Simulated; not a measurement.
# O6Co2Nd2, r2SCAN: a self-consistent calculation at fixed positions

Program: an electronic-structure code (development build), plane waves with its own PAW datasets. The cell is a slab in vacuum. It was generated, and needn't be a real material.

## Input

Lengths are in Å, energies in eV and positions fractional. Keys for the starting density, mixing and convergence are left out.

```yaml
crystal:
  lattice:
    - [3.744523, 0.0, 0.0]
    - [0.018389, -3.7208, 0.0]
    - [0.0, 0.0, 22.59950129]
  atoms:
    - { symbol: O, position: [0.590328, 0.466418, 0.37839196] }
    - { symbol: O, position: [0.497297, 0.452756, 0.54169032] }
    - { symbol: O, position: [0.474292, 0.016228, 0.4576717] }
    - { symbol: O, position: [0.510932, 0.059489, 0.62267597] }
    - { symbol: O, position: [0.962363, 0.561462, 0.46676257] }
    - { symbol: O, position: [0.981343, 0.532368, 0.62388551] }
    - { symbol: Co, position: [0.515126, 0.552662, 0.4531197] }
    - { symbol: Co, position: [0.531922, 0.508495, 0.61972184] }
    - { symbol: Nd, position: [0.975565, 0.001826, 0.3761145] }
    - { symbol: Nd, position: [0.996384, 0.047077, 0.54016909] }
kpoints:
  mp_grid: { grid: [5, 5, 1], shift: [0.5, 0.5, 0.0] }
magnetization:
  spin_polarized: false
scf:
  occupations: { method: fermi_dirac }
hamiltonian:
  pseudopotentials: { kind: paw }
  xc: r2scan
efield:
  axis: 3
  dipole_correction: true
basis:
  ecutwfc: 500
```

## Result

- Free energy: -28362.5682 eV per cell, -2836.2568 eV per atom (its zero depends on the PAW datasets)
- Energy extrapolated to zero smearing: -28362.1397 eV per cell
- Valence electrons: 98
- k-points at the start of the run: 13
- Spin: not polarised

Electrons near each atom are the smooth valence density's integral over a sphere (radii in Å: O 0.95, Co 1.39, Nd 1.40). The spheres may overlap, only waves up to 11 Å⁻¹ are summed, and the values aren't ionic charges.

| Atom | Electrons |
|---|---|
| O 1 | 5.78 |
| O 2 | 5.78 |
| O 3 | 5.81 |
| O 4 | 5.74 |
| O 5 | 5.83 |
| O 6 | 5.72 |
| Co 7 | 18.77 |
| Co 8 | 18.46 |
| Nd 9 | 11.56 |
| Nd 10 | 11.46 |

Long-wave Fourier components of the smooth valence density, as its integral over the cell times exp(-iG·r), in electrons:

| h k l | d, Å | Re | Im |
|---|---|---|---|
| 0 0 1 | 22.599 | -81.8 | 3.43 |
| 0 0 2 | 11.300 | 42.6 | -4.06 |
| 0 0 3 | 7.533 | -1.55 | 0.13 |
| 0 0 4 | 5.650 | -21.9 | 7.60 |
| 0 0 5 | 4.520 | 21.4 | -15.7 |
| 0 0 6 | 3.767 | -5.18 | 19.9 |
| 1 0 0 | 3.744 | -19.9 | 9.42 |
| 0 1 0 | 3.721 | -20.0 | 0.68 |
| 1 0 1 | 3.694 | 17.6 | -13.9 |
| 1 0 -1 | 3.694 | 16.2 | -0.53 |
| 0 1 1 | 3.671 | 18.7 | -8.43 |
| 0 1 -1 | 3.671 | 15.0 | 6.49 |
| 1 0 2 | 3.554 | -10.4 | 9.14 |
| 1 0 -2 | 3.554 | -8.25 | -5.45 |

This state isn't known to be the ground state.
